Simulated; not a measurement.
# Ir2Cl6, r2SCAN: a self-consistent calculation at fixed positions

Program: an electronic-structure code (development build), plane waves with its own PAW datasets. The cell is a known structure type with other elements put in, then strained and with its atoms displaced. It was generated, and needn't be a real material.

## Input

Lengths are in Å, energies in eV and positions fractional. Keys for the starting density, mixing and convergence are left out.

```yaml
crystal:
  lattice:
    - [0.002364, -3.47338, 5.117417]
    - [2.777822, -1.98714, -5.083497]
    - [3.950507, 1.994158, 5.091399]
  atoms:
    - { symbol: Ir, position: [0.988696, 0.06074, 0.006638] }
    - { symbol: Ir, position: [0.473164, 0.493855, 0.526716] }
    - { symbol: Cl, position: [0.416159, 0.891849, 0.724031] }
    - { symbol: Cl, position: [0.083886, 0.181796, 0.687287] }
    - { symbol: Cl, position: [0.699222, 0.593667, 0.738036] }
    - { symbol: Cl, position: [0.581152, 0.072388, 0.214426] }
    - { symbol: Cl, position: [0.969182, 0.815477, 0.257935] }
    - { symbol: Cl, position: [0.222082, 0.42492, 0.263514] }
kpoints:
  mp_grid: { grid: [4, 4, 3], shift: [0.5, 0.5, 0.0] }
magnetization:
  spin_polarized: false
scf:
  occupations: { method: fermi_dirac, width: 0.1421 }
  lower_state_search: "off"
hamiltonian:
  pseudopotentials: { kind: paw }
  xc: r2scan
basis:
  ecutwfc: 500
```

## Result

- Free energy: -30400.4373 eV per cell, -3800.0547 eV per atom (its zero depends on the PAW datasets)
- Energy extrapolated to zero smearing: -30400.3711 eV per cell
- Valence electrons: 76
- k-points at the start of the run: 24
- Spin: not polarised

Electrons near each atom are the smooth valence density's integral over a sphere (radii in Å: Ir 1.40, Cl 1.28). The spheres may overlap, only waves up to 11 Å⁻¹ are summed, and the values aren't ionic charges.

| Atom | Electrons |
|---|---|
| Ir 1 | 15.71 |
| Ir 2 | 15.90 |
| Cl 3 | 6.22 |
| Cl 4 | 6.29 |
| Cl 5 | 6.37 |
| Cl 6 | 6.23 |
| Cl 7 | 6.10 |
| Cl 8 | 6.20 |

Long-wave Fourier components of the smooth valence density, as the integral over the cell of the density times exp(-iG·r), in electrons:

| h k l | d, Å | Re | Im |
|---|---|---|---|
| 0 0 1 | 5.730 | -2.85 | 1.36 |
| 1 0 0 | 5.099 | 0.00 | -3.26 |
| 1 -1 1 | 5.098 | -3.15 | 8.40 |
| 0 1 0 | 5.055 | 3.15 | -3.93 |
| 1 0 1 | 4.537 | 22.4 | -1.21 |
| 1 -1 0 | 4.534 | 26.9 | 8.96 |
| 0 1 -1 | 4.503 | 26.6 | -0.81 |
| 1 -1 2 | 3.348 | 20.2 | 1.80 |
| 1 0 -1 | 3.347 | 20.3 | 9.07 |
| 0 1 1 | 3.336 | 19.4 | -5.79 |
| 2 -1 1 | 3.092 | 7.52 | 3.89 |
| 1 1 0 | 3.064 | 13.5 | -2.04 |
| 1 -2 1 | 3.062 | 4.52 | 5.63 |
| 1 0 2 | 2.892 | 0.59 | 3.00 |

This state isn't known to be the ground state.
